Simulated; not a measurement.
# S4GeHgCu2, a composed functional: a self-consistent calculation at fixed positions

Program: an electronic-structure code (development build), plane waves with its own PAW datasets. The cell is strained, with displaced atoms. It was generated, and needn't be a real material.

## Input

Lengths are in Å, energies in eV and positions fractional. Keys for the starting density, mixing and convergence are left out.

```yaml
crystal:
  lattice:
    - [0.004752, 5.550261, 0.012119]
    - [5.55067, 0.004752, -0.016004]
    - [2.793084, 2.765865, -5.31888]
  atoms:
    - { symbol: S, position: [0.396236, 0.408742, 0.730525] }
    - { symbol: S, position: [0.606301, 0.144556, 0.262426] }
    - { symbol: S, position: [0.840418, 0.861408, 0.746425] }
    - { symbol: S, position: [0.147475, 0.609266, 0.237079] }
    - { symbol: Ge, position: [0.488088, 0.484231, 0.000761] }
    - { symbol: Hg, position: [0.993686, 0.987597, 0.020828] }
    - { symbol: Cu, position: [0.769934, 0.231028, 0.488535] }
    - { symbol: Cu, position: [0.239503, 0.772549, 0.498452] }
kpoints:
  mp_grid: { grid: [4, 4, 4], shift: [0.5, 0.5, 0.0] }
magnetization:
  spin_polarized: false
scf:
  occupations: { method: fermi_dirac }
  lower_state_search: "off"
hamiltonian:
  pseudopotentials: { kind: paw }
  xc: { exchange: r2scan, correlation: pbe }
basis:
  ecutwfc: 500
```

## Result

- Free energy: -35015.9737 eV per cell, -4376.9967 eV per atom (its zero depends on the PAW datasets)
- Energy extrapolated to zero smearing: -35015.9732 eV per cell
- Valence electrons: 96
- k-points at the start of the run: 32
- Spin: not polarised

Electrons near each atom are the smooth valence density's integral over a sphere (radii in Å: S 1.32, Ge 1.40, Hg 1.40, Cu 1.40). The spheres may overlap, only waves up to 11 Å⁻¹ are summed, and the values aren't ionic charges.

| Atom | Electrons |
|---|---|
| S 1 | 5.42 |
| S 2 | 5.49 |
| S 3 | 5.48 |
| S 4 | 5.53 |
| Ge 5 | 13.21 |
| Hg 6 | 18.63 |
| Cu 7 | 18.70 |
| Cu 8 | 18.53 |

Long-wave Fourier components of the smooth valence density, as its integral over the cell times exp(-iG·r), in electrons:

| h k l | d, Å | Re | Im |
|---|---|---|---|
| 0 0 1 | 5.317 | -6.38 | -3.62 |
| 0 1 1 | 4.932 | -2.52 | -1.56 |
| 1 0 0 | 4.929 | 6.03 | -0.07 |
| 1 0 1 | 4.912 | 1.49 | -2.90 |
| 0 1 0 | 4.909 | 7.58 | 0.41 |
| 1 1 1 | 3.928 | -6.39 | 1.10 |
| 1 -1 0 | 3.921 | -5.55 | 0.54 |
| 1 -1 -1 | 3.167 | 51.8 | -11.8 |
| 1 1 2 | 3.161 | 52.8 | -10.2 |
| 1 1 0 | 3.158 | 52.6 | 13.1 |
| 1 -1 1 | 3.145 | 50.8 | 9.37 |
| 0 1 2 | 2.995 | 9.64 | -1.93 |
| 1 0 -1 | 2.993 | 0.75 | 1.65 |
| 1 0 2 | 2.981 | 3.93 | -3.65 |

This state isn't known to be the ground state.
